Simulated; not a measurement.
# P4Zn, revPBE0: a self-consistent calculation at fixed positions

Program: an electronic-structure code (development build), plane waves with its own PAW datasets. The system is an isolated atom, molecule or cluster in a periodic box.

## Input

Lengths are in Å, energies in eV and positions fractional. Keys for the starting density, mixing and convergence are left out.

```yaml
crystal:
  lattice:
    - [14.971999, 0.0, 0.0]
    - [0.0, 14.512529, 0.0]
    - [0.0, 0.0, 14.583759]
  atoms:
    - { symbol: P, position: [0.488343961, 0.618147407, 0.620012448] }
    - { symbol: P, position: [0.370134068, 0.589311009, 0.379987552] }
    - { symbol: Zn, position: [0.483089155, 0.552349369, 0.482005696] }
    - { symbol: P, position: [0.629865932, 0.585408953, 0.411867319] }
    - { symbol: P, position: [0.48132949, 0.381852593, 0.499632422] }
kpoints:
  mp_grid: { grid: [1, 1, 1], shift: [0, 0, 0] }
magnetization:
  spin_polarized: false
scf:
  occupations: { method: fermi_dirac }
hamiltonian:
  pseudopotentials: { kind: paw }
  xc: revpbe0
basis:
  ecutwfc: 420
```

## Result

- Free energy: -6339.6896 eV per cell, -1267.9379 eV per atom (its zero depends on the PAW datasets)
- Valence electrons: 32
- k-points at the start of the run: 1
- Spin: not polarised

Electrons near each atom are the smooth valence density's integral over a sphere (radii in Å: P 1.39, Zn 1.40). The spheres may overlap, only waves up to 11 Å⁻¹ are summed, and the values aren't ionic charges.

| Atom | Electrons |
|---|---|
| P 1 | 3.91 |
| P 2 | 3.85 |
| Zn 3 | 11.56 |
| P 4 | 3.76 |
| P 5 | 3.76 |

Long-wave Fourier components of the smooth valence density, as its integral over the cell times exp(-iG·r), in electrons:

| h k l | d, Å | Re | Im |
|---|---|---|---|
| 1 0 0 | 14.972 | -27.8 | -2.11 |
| 0 0 1 | 14.584 | -27.4 | -3.85 |
| 0 1 0 | 14.512 | -26.3 | 8.73 |
| 1 0 1 | 10.447 | 23.6 | 3.53 |
| 1 0 -1 | 10.447 | 24.7 | -0.46 |
| 1 1 0 | 10.421 | 23.2 | -5.24 |
| 1 -1 0 | 10.421 | 22.6 | 8.72 |
| 0 1 1 | 10.287 | 23.9 | -2.94 |
| 0 1 -1 | 10.287 | 21.6 | -10.2 |
| 1 1 1 | 8.479 | -20.0 | 1.67 |
| 1 1 -1 | 8.479 | -20.4 | 6.34 |
| 1 -1 1 | 8.479 | -19.4 | -8.45 |
| 1 -1 -1 | 8.479 | -20.8 | -4.71 |
| 2 0 0 | 7.486 | 18.6 | 3.86 |

This state isn't known to be the ground state.
